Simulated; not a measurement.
# CaF6Ti, r2SCAN +U: a self-consistent calculation at fixed positions

Program: an electronic-structure code (development build), plane waves with its own PAW datasets. The cell is strained, with displaced atoms. It was generated, and needn't be a real material.

## Input

Lengths are in Å, energies in eV and positions fractional. Keys for the starting density, mixing and convergence are left out.

```yaml
crystal:
  lattice:
    - [2.94777, 1.700306, 4.813635]
    - [-2.950974, 1.703304, 4.814536]
    - [-2.946775, -5.109097, 0.002279]
  atoms:
    - { symbol: Ca, position: [0.00778, 0.493348, 0.505488] }
    - { symbol: F, position: [0.465995, 0.723214, 0.231124] }
    - { symbol: F, position: [0.950017, 0.231558, 0.715054] }
    - { symbol: F, position: [0.958527, 0.231245, 0.235358] }
    - { symbol: F, position: [0.534202, 0.279314, 0.766112] }
    - { symbol: F, position: [0.041628, 0.767344, 0.767829] }
    - { symbol: F, position: [0.035766, 0.77061, 0.274987] }
    - { symbol: Ti, position: [0.010209, 0.995935, 0.006127] }
kpoints:
  mp_grid: { grid: [4, 4, 4], shift: [0.0, 0.0, 0.0] }
magnetization:
  spin_polarized: true
scf:
  occupations: { method: gaussian, width: 0.1544 }
hamiltonian:
  pseudopotentials: { kind: paw }
  xc: r2scan
  hubbard:
    projectors: all-electron-ortho-atomic
    sites: [{ species: Ti, l: d, u_eff: 4.71 }]
basis:
  ecutwfc: 500
```

## Result

- Free energy: -9193.7340 eV per cell, -1149.2167 eV per atom (its zero depends on the PAW datasets)
- Energy extrapolated to zero smearing: -9193.7340 eV per cell
- Valence electrons: 64
- k-points at the start of the run: 36
- Spin: collinear, with every site's spin moment under 0.01 μB

Electrons near each atom are the smooth valence density's integral over a sphere (radii in Å: Ca 1.40, F 0.96, Ti 1.40). The spheres may overlap, only waves up to 11 Å⁻¹ are summed, and the values aren't ionic charges.

| Atom | Electrons |
|---|---|
| Ca 1 | 8.55 |
| F 2 | 6.75 |
| F 3 | 6.74 |
| F 4 | 6.75 |
| F 5 | 6.74 |
| F 6 | 6.75 |
| F 7 | 6.74 |
| Ti 8 | 11.25 |

Eigenvalues of the Hubbard occupation matrices (spin up; spin down):

- Ti 8 3d: 0.11 0.12 0.12 0.25 0.25; 0.11 0.12 0.12 0.25 0.25

Long-wave Fourier components of the smooth valence density, as its integral over the cell times exp(-iG·r), in electrons:

| h k l | d, Å | Re | Im |
|---|---|---|---|
| 0 0 1 | 4.819 | 1.84 | -0.13 |
| 0 1 0 | 4.818 | 2.31 | -0.09 |
| 1 1 0 | 4.815 | 16.3 | -0.10 |
| 1 0 -1 | 4.814 | 1.87 | -0.11 |
| 1 0 0 | 4.172 | 27.3 | -0.33 |
| 0 1 1 | 4.171 | 27.1 | 0.32 |
| 1 1 -1 | 4.170 | 27.2 | 0.07 |
| 0 1 -1 | 2.952 | 1.37 | 1.64 |
| 1 1 1 | 2.950 | 2.18 | -0.07 |
| 1 -1 -1 | 2.949 | 1.36 | -0.50 |
| 1 2 0 | 2.949 | 2.44 | -0.43 |
| 1 0 -2 | 2.949 | 1.42 | -0.01 |
| 2 1 -1 | 2.947 | 2.45 | -0.76 |
| 1 0 1 | 2.517 | -2.82 | -0.61 |

This state isn't known to be the ground state.
